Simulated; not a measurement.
# Sb4S4Br4, a composed functional: a self-consistent calculation at fixed positions

Program: an electronic-structure code (development build), plane waves with its own PAW datasets. The cell is a known structure type with other elements put in, at an estimated volume. It was generated, and needn't be a real material.

## Input

Lengths are in Å, energies in eV and positions fractional. Keys for the starting density, mixing and convergence are left out.

```yaml
crystal:
  lattice:
    - [8.060309, 0.0, 0.0]
    - [0.0, 3.82443, 0.0]
    - [0.0, 0.0, 9.648648]
  atoms:
    - { symbol: Sb, position: [0.1183, 0.25, 0.1285] }
    - { symbol: Sb, position: [0.3817, 0.75, 0.6285] }
    - { symbol: Sb, position: [0.6183, 0.25, 0.3715] }
    - { symbol: Sb, position: [0.8817, 0.75, 0.8715] }
    - { symbol: S, position: [0.8346, 0.25, 0.0482] }
    - { symbol: S, position: [0.6654, 0.75, 0.5482] }
    - { symbol: S, position: [0.3346, 0.25, 0.4518] }
    - { symbol: S, position: [0.1654, 0.75, 0.9518] }
    - { symbol: Br, position: [0.5156, 0.25, 0.8265] }
    - { symbol: Br, position: [0.9844, 0.75, 0.3265] }
    - { symbol: Br, position: [0.0156, 0.25, 0.6735] }
    - { symbol: Br, position: [0.4844, 0.75, 0.1735] }
kpoints:
  mp_grid: { grid: [3, 5, 2], shift: [0.0, 0.5, 0.0] }
magnetization:
  spin_polarized: false
scf:
  occupations: { method: methfessel_paxton, width: 0.0513 }
  lower_state_search: "off"
hamiltonian:
  pseudopotentials: { kind: paw }
  xc: { exchange: r2scan, correlation: pbe }
basis:
  ecutwfc: 500
```

## Result

- Free energy: -40793.9751 eV per cell, -3399.4979 eV per atom (its zero depends on the PAW datasets)
- Energy extrapolated to zero smearing: -40793.9751 eV per cell
- Valence electrons: 112
- k-points at the start of the run: 12
- Spin: not polarised

Electrons near each atom are the smooth valence density's integral over a sphere (radii in Å: Sb 1.40, S 1.32, Br 1.40). The spheres may overlap, only waves up to 11 Å⁻¹ are summed, and the values aren't ionic charges.

| Atom | Electrons |
|---|---|
| Sb 1 | 12.95 |
| Sb 2 | 12.95 |
| Sb 3 | 12.95 |
| Sb 4 | 12.95 |
| S 5 | 5.44 |
| S 6 | 5.44 |
| S 7 | 5.44 |
| S 8 | 5.44 |
| Br 9 | 6.11 |
| Br 10 | 6.11 |
| Br 11 | 6.11 |
| Br 12 | 6.11 |

Long-wave Fourier components of the smooth valence density, as its integral over the cell times exp(-iG·r), in electrons:

| h k l | d, Å | Re | Im |
|---|---|---|---|
| 1 0 1 | 6.186 | 24.9 | 0.00 |
| 1 0 -1 | 6.186 | 24.9 | 0.00 |
| 0 0 2 | 4.824 | 0.64 | 0.00 |
| 1 0 2 | 4.139 | -23.0 | 0.00 |
| 1 0 -2 | 4.139 | 23.0 | 0.00 |
| 2 0 0 | 4.030 | 13.0 | 0.00 |
| 2 0 1 | 3.719 | -23.0 | 0.00 |
| 2 0 -1 | 3.719 | 23.0 | 0.00 |
| 0 1 1 | 3.555 | -19.4 | 0.00 |
| 0 1 -1 | 3.555 | 19.4 | 0.00 |
| 1 1 1 | 3.253 | -7.12 | 0.00 |
| 1 1 -1 | 3.253 | -7.12 | 0.00 |
| 1 -1 1 | 3.253 | 7.12 | 0.00 |
| 1 -1 -1 | 3.253 | 7.12 | 0.00 |

This state isn't known to be the ground state.
